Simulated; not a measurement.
# CaSn3, PBE: a self-consistent calculation at fixed positions

Program: an electronic-structure code (development build), plane waves with its own PAW datasets. The cell is strained, with displaced atoms. It was generated, and needn't be a real material.

## Input

Lengths are in Å, energies in eV and positions fractional. Keys for the starting density, mixing and convergence are left out.

```yaml
crystal:
  lattice:
    - [4.81541, 0.057342, -0.106871]
    - [0.057342, 4.738138, -0.028576]
    - [-0.106871, -0.028576, 4.976293]
  atoms:
    - { symbol: Ca, position: [0.103263, 0.939954, 0.01166] }
    - { symbol: Sn, position: [0.978444, 0.526076, 0.486728] }
    - { symbol: Sn, position: [0.417069, 0.96478, 0.428567] }
    - { symbol: Sn, position: [0.548781, 0.48648, 0.010404] }
kpoints:
  mp_grid: { grid: [4, 4, 4], shift: [0.0, 0.5, 0.0] }
magnetization:
  spin_polarized: false
scf:
  occupations: { method: fermi_dirac, width: 0.0221 }
  lower_state_search: "off"
hamiltonian:
  pseudopotentials: { kind: paw }
  xc: pbe
basis:
  ecutwfc: 420
```

## Result

- Free energy: -19889.3887 eV per cell, -4972.3472 eV per atom (its zero depends on the PAW datasets)
- Energy extrapolated to zero smearing: -19889.3874 eV per cell
- Valence electrons: 52
- k-points at the start of the run: 32
- Spin: not polarised

Electrons near each atom are the smooth valence density's integral over a sphere (radii in Å: Ca 1.40, Sn 1.40). The spheres may overlap, only waves up to 11 Å⁻¹ are summed, and the values aren't ionic charges.

| Atom | Electrons |
|---|---|
| Ca 1 | 8.64 |
| Sn 2 | 12.18 |
| Sn 3 | 12.30 |
| Sn 4 | 12.18 |

Long-wave Fourier components of the smooth valence density, as its integral over the cell times exp(-iG·r), in electrons:

| h k l | d, Å | Re | Im |
|---|---|---|---|
| 0 0 1 | 4.973 | -2.37 | -7.09 |
| 1 0 0 | 4.811 | -3.12 | -5.31 |
| 0 1 0 | 4.737 | -3.99 | 6.05 |
| 1 0 -1 | 3.535 | -3.66 | -1.09 |
| 0 1 -1 | 3.449 | -3.47 | 1.25 |
| 1 1 0 | 3.416 | -0.94 | -9.53 |
| 0 1 1 | 3.411 | -1.22 | -4.66 |
| 1 0 1 | 3.385 | -7.56 | 4.60 |
| 1 -1 0 | 3.336 | -5.73 | -13.8 |
| 1 1 -1 | 2.868 | 28.3 | -0.88 |
| 1 -1 -1 | 2.800 | 25.3 | -6.26 |
| 1 1 1 | 2.766 | 22.4 | 3.50 |
| 1 -1 1 | 2.742 | 21.3 | 0.01 |
| 0 0 2 | 2.486 | 22.1 | 4.79 |

This state isn't known to be the ground state.
